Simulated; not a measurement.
# AuLa, PBE: a self-consistent calculation at fixed positions

Program: an electronic-structure code (development build), plane waves with its own PAW datasets. The cell is a known structure type with other elements put in, at an estimated volume. It was generated, and needn't be a real material.

## Input

Lengths are in Å, energies in eV and positions fractional. Keys for the starting density, mixing and convergence are left out.

```yaml
crystal:
  lattice:
    - [3.653861, 0.0, 0.0]
    - [0.0, 3.653861, 0.0]
    - [0.0, 0.0, 3.653861]
  atoms:
    - { symbol: Au, position: [0.0, 0.0, 0.0] }
    - { symbol: La, position: [0.5, 0.5, 0.5] }
kpoints:
  mp_grid: { grid: [5, 5, 5], shift: [0.5, 0.5, 0.5] }
magnetization:
  spin_polarized: false
scf:
  occupations: { method: fermi_dirac }
  lower_state_search: "off"
hamiltonian:
  pseudopotentials: { kind: paw }
  xc: pbe
basis:
  ecutwfc: 420
```

## Result

- Free energy: -19400.8547 eV per cell, -9700.4273 eV per atom (its zero depends on the PAW datasets)
- Energy extrapolated to zero smearing: -19400.8126 eV per cell
- Valence electrons: 30
- k-points at the start of the run: 10
- Spin: not polarised

Electrons near each atom are the smooth valence density's integral over a sphere (radii in Å: Au 1.40, La 1.40). The spheres may overlap, only waves up to 11 Å⁻¹ are summed, and the values aren't ionic charges.

| Atom | Electrons |
|---|---|
| Au 1 | 17.93 |
| La 2 | 8.29 |

Long-wave Fourier components of the smooth valence density, as the integral over the cell of the density times exp(-iG·r), in electrons:

| h k l | d, Å | Re | Im |
|---|---|---|---|
| 0 0 1 | 3.654 | 8.29 | 0.00 |
| 0 1 0 | 3.654 | 8.29 | 0.00 |
| 1 0 0 | 3.654 | 8.29 | 0.00 |
| 0 1 1 | 2.584 | 13.0 | 0.00 |
| 0 1 -1 | 2.584 | 13.0 | 0.00 |
| 1 0 1 | 2.584 | 13.0 | 0.00 |
| 1 0 -1 | 2.584 | 13.0 | 0.00 |
| 1 1 0 | 2.584 | 13.0 | 0.00 |
| 1 -1 0 | 2.584 | 13.0 | 0.00 |
| 1 1 1 | 2.110 | 5.80 | 0.00 |
| 1 1 -1 | 2.110 | 5.80 | 0.00 |
| 1 -1 1 | 2.110 | 5.80 | 0.00 |
| 1 -1 -1 | 2.110 | 5.80 | 0.00 |
| 0 0 2 | 1.827 | 6.83 | 0.00 |

This state isn't known to be the ground state.
